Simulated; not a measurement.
# VF6Cs2Tl, a composed functional: a self-consistent calculation at fixed positions

Program: an electronic-structure code (development build), plane waves with its own PAW datasets. The cell matches entry 1534151 of the Crystallography Open Database, at 1.002 times its volume per atom.

## Input

Lengths are in Å, energies in eV and positions fractional. Keys for the starting density, mixing and convergence are left out.

```yaml
crystal:
  lattice:
    - [0.0, 4.620193, 4.620193]
    - [4.620193, 0.0, 4.620193]
    - [4.620193, 4.620193, 0.0]
  atoms:
    - { symbol: V, position: [0.0, 0.0, 0.0] }
    - { symbol: F, position: [0.79, 0.21, 0.21] }
    - { symbol: F, position: [0.21, 0.79, 0.21] }
    - { symbol: F, position: [0.21, 0.79, 0.79] }
    - { symbol: F, position: [0.79, 0.21, 0.79] }
    - { symbol: F, position: [0.21, 0.21, 0.79] }
    - { symbol: F, position: [0.79, 0.79, 0.21] }
    - { symbol: Cs, position: [0.25, 0.25, 0.25] }
    - { symbol: Cs, position: [0.75, 0.75, 0.75] }
    - { symbol: Tl, position: [0.5, 0.5, 0.5] }
kpoints:
  mp_grid: { grid: [2, 2, 2], shift: [0, 0, 0] }
magnetization:
  spin_polarized: false
scf:
  occupations: { method: fermi_dirac }
hamiltonian:
  pseudopotentials: { kind: paw }
  xc:
    exchange: pbe
    correlation: pbe
    exx: { coeff: 0.227, omega: 0.153 }
basis:
  ecutwfc: 420
```

## Result

The hybrid ran on the mesh above. Its free energy and density were then corrected to a 4×4×4 mesh, by adding the change that a PBE run showed between the two meshes.

- Free energy: -30566.5479 eV per cell, -3056.6548 eV per atom (its zero depends on the PAW datasets)
- Valence electrons: 86
- k-points at the start of the run: 3
- Spin: not polarised

Electrons near each atom are the smooth valence density's integral over a sphere (radii in Å: V 1.40, F 0.96, Cs 1.40, Tl 1.40). The spheres may overlap, only waves up to 11 Å⁻¹ are summed, and the values aren't ionic charges.

| Atom | Electrons |
|---|---|
| V 1 | 12.94 |
| F 2 | 6.74 |
| F 3 | 6.74 |
| F 4 | 6.74 |
| F 5 | 6.74 |
| F 6 | 6.74 |
| F 7 | 6.74 |
| Cs 8 | 6.69 |
| Cs 9 | 6.69 |
| Tl 10 | 11.15 |

Long-wave Fourier components of the smooth valence density, as its integral over the cell times exp(-iG·r), in electrons:

| h k l | d, Å | Re | Im |
|---|---|---|---|
| 0 0 1 | 5.335 | 10.4 | 0.00 |
| 0 1 0 | 5.335 | 10.4 | 0.00 |
| 1 0 0 | 5.335 | 10.4 | 0.00 |
| 1 1 1 | 5.335 | 10.4 | 0.00 |
| 0 1 1 | 4.620 | 23.5 | 0.00 |
| 1 0 1 | 4.620 | 23.5 | 0.00 |
| 1 1 0 | 4.620 | 23.5 | 0.00 |
| 0 1 -1 | 3.267 | 14.5 | 0.00 |
| 1 0 -1 | 3.267 | 14.5 | 0.00 |
| 1 1 2 | 3.267 | 14.5 | 0.00 |
| 1 -1 0 | 3.267 | 14.5 | 0.00 |
| 1 2 1 | 3.267 | 14.5 | 0.00 |
| 2 1 1 | 3.267 | 14.5 | 0.00 |
| 0 1 2 | 2.786 | -0.68 | 0.00 |

This state isn't known to be the ground state.
